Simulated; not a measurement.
# Tb4Co4Sn4, r2SCAN: a self-consistent calculation at fixed positions

Program: an electronic-structure code (development build), plane waves with its own PAW datasets. The cell is a known structure type with other elements put in, at an estimated volume. It was generated, and needn't be a real material.

## Input

Lengths are in Å, energies in eV and positions fractional. Keys for the starting density, mixing and convergence are left out.

```yaml
crystal:
  lattice:
    - [7.027693, 0.0, 0.0]
    - [0.0, 4.488866, 0.0]
    - [0.0, 0.0, 7.776688]
  atoms:
    - { symbol: Tb, position: [0.975, 0.25, 0.697] }
    - { symbol: Tb, position: [0.525, 0.75, 0.197] }
    - { symbol: Tb, position: [0.475, 0.25, 0.803] }
    - { symbol: Tb, position: [0.025, 0.75, 0.303] }
    - { symbol: Co, position: [0.215, 0.25, 0.107] }
    - { symbol: Co, position: [0.285, 0.75, 0.607] }
    - { symbol: Co, position: [0.715, 0.25, 0.393] }
    - { symbol: Co, position: [0.785, 0.75, 0.893] }
    - { symbol: Sn, position: [0.327, 0.25, 0.415] }
    - { symbol: Sn, position: [0.173, 0.75, 0.915] }
    - { symbol: Sn, position: [0.827, 0.25, 0.085] }
    - { symbol: Sn, position: [0.673, 0.75, 0.585] }
kpoints:
  mp_grid: { grid: [3, 4, 3], shift: [0.5, 0.0, 0.0] }
magnetization:
  spin_polarized: false
scf:
  occupations: { method: fermi_dirac }
  lower_state_search: standard
hamiltonian:
  pseudopotentials: { kind: paw }
  xc: r2scan
basis:
  ecutwfc: 500
```

## Result

- Free energy: -84490.1002 eV per cell, -7040.8417 eV per atom (its zero depends on the PAW datasets)
- Energy extrapolated to zero smearing: -84489.8080 eV per cell
- Valence electrons: 200
- k-points at the start of the run: 19 (the crystal's symmetry wasn't imposed)
- Spin: not polarised

Electrons near each atom are the smooth valence density's integral over a sphere (radii in Å: Tb 1.40, Co 1.39, Sn 1.40). The spheres may overlap, only waves up to 11 Å⁻¹ are summed, and the values aren't ionic charges.

| Atom | Electrons |
|---|---|
| Tb 1 | 16.84 |
| Tb 2 | 16.84 |
| Tb 3 | 16.84 |
| Tb 4 | 16.84 |
| Co 5 | 16.66 |
| Co 6 | 16.66 |
| Co 7 | 16.66 |
| Co 8 | 16.66 |
| Sn 9 | 12.49 |
| Sn 10 | 12.49 |
| Sn 11 | 12.49 |
| Sn 12 | 12.49 |

Long-wave Fourier components of the smooth valence density, as its integral over the cell times exp(-iG·r), in electrons:

| h k l | d, Å | Re | Im |
|---|---|---|---|
| 1 0 1 | 5.214 | 8.60 | 0.00 |
| 1 0 -1 | 5.214 | 8.60 | 0.00 |
| 0 0 2 | 3.888 | -11.5 | 0.00 |
| 0 1 1 | 3.888 | -3.60 | 0.00 |
| 0 1 -1 | 3.888 | 3.60 | 0.00 |
| 2 0 0 | 3.514 | -21.5 | 0.00 |
| 1 0 2 | 3.402 | -18.2 | 0.00 |
| 1 0 -2 | 3.402 | 18.2 | 0.00 |
| 1 1 1 | 3.402 | -16.0 | 0.00 |
| 1 1 -1 | 3.402 | -16.0 | 0.00 |
| 1 -1 1 | 3.402 | 16.0 | 0.00 |
| 1 -1 -1 | 3.402 | 16.0 | 0.00 |
| 2 0 1 | 3.202 | -13.6 | 0.00 |
| 2 0 -1 | 3.202 | 13.6 | 0.00 |

This state isn't known to be the ground state.
